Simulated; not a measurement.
# Ta4S8Sn, r2SCAN: a self-consistent calculation at fixed positions

Program: an electronic-structure code (development build), plane waves with its own PAW datasets. The cell is a known structure type with other elements put in, then strained and with its atoms displaced. It was generated, and needn't be a real material.

## Input

Lengths are in Å, energies in eV and positions fractional. Keys for the starting density, mixing and convergence are left out.

```yaml
crystal:
  lattice:
    - [0.100199, 4.788254, 4.861864]
    - [4.844242, -0.057407, 5.01947]
    - [4.816758, 4.918375, -0.029922]
  atoms:
    - { symbol: Ta, position: [0.578543, 0.60527, 0.627477] }
    - { symbol: Ta, position: [0.195219, 0.593468, 0.622335] }
    - { symbol: Ta, position: [0.613059, 0.598276, 0.185152] }
    - { symbol: Ta, position: [0.61116, 0.186165, 0.584199] }
    - { symbol: S, position: [0.868953, 0.885151, 0.845044] }
    - { symbol: S, position: [0.432885, 0.846296, 0.875511] }
    - { symbol: S, position: [0.915756, 0.854876, 0.394607] }
    - { symbol: S, position: [0.853618, 0.403408, 0.894456] }
    - { symbol: S, position: [0.364016, 0.371063, 0.332617] }
    - { symbol: S, position: [0.933163, 0.331685, 0.405928] }
    - { symbol: S, position: [0.331949, 0.380849, 0.931034] }
    - { symbol: S, position: [0.358815, 0.933753, 0.389254] }
    - { symbol: Sn, position: [0.009672, 0.998426, 0.012108] }
kpoints:
  mp_grid: { grid: [4, 3, 3], shift: [0.0, 0.0, 0.0] }
magnetization:
  spin_polarized: false
scf:
  occupations: { method: fermi_dirac }
  lower_state_search: "off"
hamiltonian:
  pseudopotentials: { kind: paw }
  xc: r2scan
basis:
  ecutwfc: 500
```

## Result

- Free energy: -53071.6971 eV per cell, -4082.4382 eV per atom (its zero depends on the PAW datasets)
- Energy extrapolated to zero smearing: -53071.6039 eV per cell
- Valence electrons: 114
- k-points at the start of the run: 19
- Spin: not polarised

Electrons near each atom are the smooth valence density's integral over a sphere (radii in Å: Ta 1.40, S 1.32, Sn 1.40). The spheres may overlap, only waves up to 11 Å⁻¹ are summed, and the values aren't ionic charges.

| Atom | Electrons |
|---|---|
| Ta 1 | 11.52 |
| Ta 2 | 11.61 |
| Ta 3 | 11.41 |
| Ta 4 | 11.38 |
| S 5 | 5.59 |
| S 6 | 5.71 |
| S 7 | 5.71 |
| S 8 | 5.69 |
| S 9 | 5.52 |
| S 10 | 5.51 |
| S 11 | 5.62 |
| S 12 | 5.48 |
| Sn 13 | 12.69 |

Long-wave Fourier components of the smooth valence density, as its integral over the cell times exp(-iG·r), in electrons:

| h k l | d, Å | Re | Im |
|---|---|---|---|
| 0 1 0 | 5.714 | -9.53 | 7.88 |
| 0 0 1 | 5.673 | -7.94 | 8.92 |
| 1 1 1 | 5.631 | -8.52 | -9.44 |
| 1 0 0 | 5.476 | -8.37 | 5.97 |
| 1 1 0 | 4.952 | 19.4 | -0.01 |
| 1 0 1 | 4.879 | 15.4 | -0.87 |
| 0 1 1 | 4.779 | 9.56 | -0.13 |
| 0 1 -1 | 3.544 | 11.4 | 3.66 |
| 1 2 1 | 3.485 | 11.8 | -0.90 |
| 1 1 2 | 3.441 | 10.4 | -5.71 |
| 2 1 1 | 3.410 | 13.0 | -2.22 |
| 1 0 -1 | 3.394 | 10.5 | 1.74 |
| 1 -1 0 | 3.387 | 12.1 | 2.40 |
| 1 2 0 | 3.022 | 13.0 | 8.48 |

This state isn't known to be the ground state.
